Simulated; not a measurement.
# Cs2Hg2Br4, r2SCAN: a self-consistent calculation at fixed positions

Program: an electronic-structure code (development build), plane waves with its own PAW datasets. The cell is a known structure type with other elements put in, at an estimated volume. It was generated, and needn't be a real material.

## Input

Lengths are in Å, energies in eV and positions fractional. Keys for the starting density, mixing and convergence are left out.

```yaml
crystal:
  lattice:
    - [0.0, 4.683044, 0.0]
    - [10.181197, -2.341522, 0.0]
    - [0.0, 0.0, -6.086923]
  atoms:
    - { symbol: Cs, position: [0.583, 0.166, 0.75] }
    - { symbol: Cs, position: [0.417, 0.834, 0.25] }
    - { symbol: Hg, position: [0.2, 0.4, 0.25] }
    - { symbol: Hg, position: [0.8, 0.6, 0.75] }
    - { symbol: Br, position: [0.929, 0.858, 0.75] }
    - { symbol: Br, position: [0.071, 0.142, 0.25] }
    - { symbol: Br, position: [0.22, 0.44, 0.75] }
    - { symbol: Br, position: [0.78, 0.56, 0.25] }
kpoints:
  mp_grid: { grid: [4, 2, 3], shift: [0.0, 0.0, 0.5] }
magnetization:
  spin_polarized: false
scf:
  occupations: { method: fermi_dirac }
  lower_state_search: "off"
hamiltonian:
  pseudopotentials: { kind: paw }
  xc: r2scan
basis:
  ecutwfc: 500
```

## Result

- Free energy: -50207.0595 eV per cell, -6275.8824 eV per atom (its zero depends on the PAW datasets)
- Energy extrapolated to zero smearing: -50207.0099 eV per cell
- Valence electrons: 86
- k-points at the start of the run: 12
- Spin: not polarised

Electrons near each atom are the smooth valence density's integral over a sphere (radii in Å: Cs 1.40, Hg 1.40, Br 1.40). The spheres may overlap, only waves up to 11 Å⁻¹ are summed, and the values aren't ionic charges.

| Atom | Electrons |
|---|---|
| Cs 1 | 6.67 |
| Cs 2 | 6.67 |
| Hg 3 | 18.54 |
| Hg 4 | 18.54 |
| Br 5 | 6.12 |
| Br 6 | 6.12 |
| Br 7 | 6.08 |
| Br 8 | 6.08 |

Long-wave Fourier components of the smooth valence density, as its integral over the cell times exp(-iG·r), in electrons:

| h k l | d, Å | Re | Im |
|---|---|---|---|
| 0 1 0 | 10.181 | -26.8 | 0.00 |
| 0 1 1 | 5.224 | -14.0 | 0.00 |
| 0 1 -1 | 5.224 | 14.0 | 0.00 |
| 0 2 0 | 5.091 | 10.0 | 0.00 |
| 1 0 0 | 4.564 | 11.4 | 0.00 |
| 1 -1 0 | 4.564 | 11.4 | 0.00 |
| 0 2 1 | 3.905 | 22.2 | 0.00 |
| 0 2 -1 | 3.905 | -22.2 | 0.00 |
| 1 1 0 | 3.855 | -26.6 | 0.00 |
| 1 -2 0 | 3.855 | -26.6 | 0.00 |
| 1 0 1 | 3.651 | -27.2 | 0.00 |
| 1 0 -1 | 3.651 | 27.2 | 0.00 |
| 1 -1 1 | 3.651 | 27.2 | 0.00 |
| 1 -1 -1 | 3.651 | -27.2 | 0.00 |

This state isn't known to be the ground state.
